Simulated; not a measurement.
# Cr4B2, RPBE: a self-consistent calculation at fixed positions

Program: an electronic-structure code (development build), plane waves with its own PAW datasets. The cell is a known structure type with other elements put in, at an estimated volume. It was generated, and needn't be a real material.

## Input

Lengths are in Å, energies in eV and positions fractional. Keys for the starting density, mixing and convergence are left out.

```yaml
crystal:
  lattice:
    - [4.54508525, 0.0, 0.0]
    - [0.0, 4.9667725, 0.0]
    - [0.0, 0.0, 3.01236084]
  atoms:
    - { symbol: Cr, position: [0.25, 0.34489, 0.0] }
    - { symbol: Cr, position: [0.75, 0.65511, 0.0] }
    - { symbol: Cr, position: [0.75, 0.15511, 0.5] }
    - { symbol: Cr, position: [0.25, 0.84489, 0.5] }
    - { symbol: B, position: [0.0, 0.0, 0.0] }
    - { symbol: B, position: [0.5, 0.5, 0.5] }
kpoints:
  mp_grid: { grid: [4, 4, 6], shift: [0.0, 0.5, 0.0] }
magnetization:
  spin_polarized: false
scf:
  occupations: { method: fermi_dirac, width: 0.0172 }
  lower_state_search: "off"
hamiltonian:
  pseudopotentials: { kind: paw }
  xc: rpbe
basis:
  ecutwfc: 420
```

## Result

- Free energy: -13842.4957 eV per cell, -2307.0826 eV per atom (its zero depends on the PAW datasets)
- Energy extrapolated to zero smearing: -13842.4925 eV per cell
- Valence electrons: 62
- k-points at the start of the run: 24
- Spin: not polarised

Electrons near each atom are the smooth valence density's integral over a sphere (radii in Å: Cr 1.40, B 1.15). The spheres may overlap, only waves up to 11 Å⁻¹ are summed, and the values aren't ionic charges.

| Atom | Electrons |
|---|---|
| Cr 1 | 13.73 |
| Cr 2 | 13.73 |
| Cr 3 | 13.73 |
| Cr 4 | 13.73 |
| B 5 | 3.43 |
| B 6 | 3.43 |

Long-wave Fourier components of the smooth valence density, as its integral over the cell times exp(-iG·r), in electrons:

| h k l | d, Å | Re | Im |
|---|---|---|---|
| 1 1 0 | 3.353 | 3.35 | 0.00 |
| 1 -1 0 | 3.353 | 3.35 | 0.00 |
| 0 1 1 | 2.576 | -16.5 | 0.00 |
| 0 1 -1 | 2.576 | -16.5 | 0.00 |
| 1 0 1 | 2.511 | 2.04 | 0.00 |
| 1 0 -1 | 2.511 | 2.04 | 0.00 |
| 0 2 0 | 2.483 | -9.83 | 0.00 |
| 2 0 0 | 2.272 | -28.1 | 0.00 |
| 1 1 1 | 2.241 | -24.3 | 0.00 |
| 1 1 -1 | 2.241 | -24.3 | 0.00 |
| 1 -1 1 | 2.241 | 24.3 | 0.00 |
| 1 -1 -1 | 2.241 | 24.3 | 0.00 |
| 1 2 0 | 2.179 | 26.5 | 0.00 |
| 1 -2 0 | 2.179 | -26.5 | 0.00 |

This state isn't known to be the ground state.
